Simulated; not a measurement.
# O2Co, PBE: a self-consistent calculation at fixed positions

Program: an electronic-structure code (development build), plane waves with its own PAW datasets. The cell matches entry 1522027 of the Crystallography Open Database, at 0.977 times its volume per atom.

## Input

Lengths are in Å, energies in eV and positions fractional. Keys for the starting density, mixing and convergence are left out.

```yaml
crystal:
  lattice:
    - [1.399316, 2.423682, 0.0]
    - [-1.399316, 2.423682, 0.0]
    - [0.0, 0.0, 4.206977]
  atoms:
    - { symbol: O, position: [0.3333, 0.3334, 0.2] }
    - { symbol: O, position: [0.6667, 0.6666, 0.8] }
    - { symbol: Co, position: [0.0, 0.0, 0.0] }
kpoints:
  mp_grid: { grid: [7, 7, 4], shift: [0.0, 0.0, 0.5] }
magnetization:
  spin_polarized: false
scf:
  occupations: { method: fermi_dirac }
  lower_state_search: "off"
hamiltonian:
  pseudopotentials: { kind: paw }
  xc: pbe
basis:
  ecutwfc: 420
```

## Result

- Free energy: -6258.5061 eV per cell, -2086.1687 eV per atom (its zero depends on the PAW datasets)
- Energy extrapolated to zero smearing: -6258.4559 eV per cell
- Valence electrons: 29
- k-points at the start of the run: 56
- Spin: not polarised

Electrons near each atom are the smooth valence density's integral over a sphere (radii in Å: O 0.95, Co 1.39). The spheres may overlap, only waves up to 11 Å⁻¹ are summed, and the values aren't ionic charges.

| Atom | Electrons |
|---|---|
| O 1 | 5.73 |
| O 2 | 5.73 |
| Co 3 | 18.87 |

Long-wave Fourier components of the smooth valence density, as its integral over the cell times exp(-iG·r), in electrons:

| h k l | d, Å | Re | Im |
|---|---|---|---|
| 0 0 1 | 4.207 | 17.3 | 0.00 |
| 0 1 0 | 2.424 | 7.26 | 0.00 |
| 1 0 0 | 2.424 | 7.27 | 0.00 |
| 1 1 0 | 2.424 | 7.27 | 0.00 |
| 0 0 2 | 2.103 | 4.83 | 0.00 |
| 0 1 1 | 2.100 | 3.68 | 0.00 |
| 0 1 -1 | 2.100 | 14.2 | 0.00 |
| 1 0 1 | 2.100 | 3.68 | 0.00 |
| 1 0 -1 | 2.100 | 14.2 | 0.00 |
| 1 1 1 | 2.100 | 14.2 | 0.00 |
| 1 1 -1 | 2.100 | 3.68 | 0.00 |
| 0 1 2 | 1.589 | 7.12 | 0.00 |
| 0 1 -2 | 1.589 | 11.3 | 0.00 |
| 1 0 2 | 1.589 | 7.11 | 0.00 |

This state isn't known to be the ground state.
